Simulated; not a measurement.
# B2Co2Sm, PBE: a self-consistent calculation at fixed positions

Program: an electronic-structure code (development build), plane waves with its own PAW datasets. The cell is strained, with displaced atoms. It was generated, and needn't be a real material.

## Input

Lengths are in Å, energies in eV and positions fractional. Keys for the starting density, mixing and convergence are left out.

```yaml
crystal:
  lattice:
    - [0.036119, 3.755627, 0.040484]
    - [3.630227, 0.036119, -0.106907]
    - [1.978485, 1.840846, -5.121372]
  atoms:
    - { symbol: B, position: [0.38245, 0.380556, 0.246308] }
    - { symbol: B, position: [0.625099, 0.632975, 0.74506] }
    - { symbol: Co, position: [0.760951, 0.250906, 0.493979] }
    - { symbol: Co, position: [0.253022, 0.750951, 0.496437] }
    - { symbol: Sm, position: [0.995508, 0.001693, 0.001963] }
kpoints:
  mp_grid: { grid: [5, 5, 4], shift: [0.0, 0.0, 0.0] }
magnetization:
  spin_polarized: true
scf:
  occupations: { method: fermi_dirac }
hamiltonian:
  pseudopotentials: { kind: paw }
  xc: pbe
basis:
  ecutwfc: 420
```

## Result

- Free energy: -18809.2909 eV per cell, -3761.8582 eV per atom (its zero depends on the PAW datasets)
- Energy extrapolated to zero smearing: -18809.1317 eV per cell
- Valence electrons: 56
- k-points at the start of the run: 51
- Spin: collinear
- Total spin moment of the cell: about 5.2 μB

Electrons near each atom are the smooth valence density's integral over a sphere (radii in Å: B 1.15, Co 1.39, Sm 1.40). The spheres may overlap, only waves up to 11 Å⁻¹ are summed, and the values aren't ionic charges. The spin moments are the program's own, from other spheres that don't overlap.

| Atom | Electrons | Spin moment, μB |
|---|---|---|
| B 1 | 2.60 | 0.01 |
| B 2 | 2.58 | 0.01 |
| Co 3 | 16.82 | -0.24 |
| Co 4 | 16.81 | -0.24 |
| Sm 5 | 13.77 | 5.36 |

Long-wave Fourier components of the smooth valence density, as its integral over the cell times exp(-iG·r), in electrons:

| h k l | d, Å | Re | Im |
|---|---|---|---|
| 0 0 1 | 5.081 | -17.9 | -1.07 |
| 1 0 0 | 3.548 | 8.27 | 0.32 |
| 1 0 1 | 3.496 | 7.18 | 0.16 |
| 0 1 1 | 3.479 | 7.34 | -0.19 |
| 0 1 0 | 3.353 | 7.42 | -0.01 |
| 1 1 1 | 2.635 | -13.7 | 0.41 |
| 1 -1 0 | 2.582 | -13.7 | 1.21 |
| 0 1 2 | 2.550 | 9.04 | -0.22 |
| 1 0 -1 | 2.543 | 7.87 | 0.28 |
| 0 0 2 | 2.540 | 28.0 | 1.09 |
| 1 0 2 | 2.487 | 8.62 | 0.08 |
| 0 1 -1 | 2.406 | 8.11 | -0.08 |
| 1 1 2 | 2.365 | 28.3 | 0.18 |
| 1 -1 -1 | 2.356 | 28.2 | -1.15 |

This state isn't known to be the ground state. An open f shell has many self-consistent states, and a run often ends in a higher one.
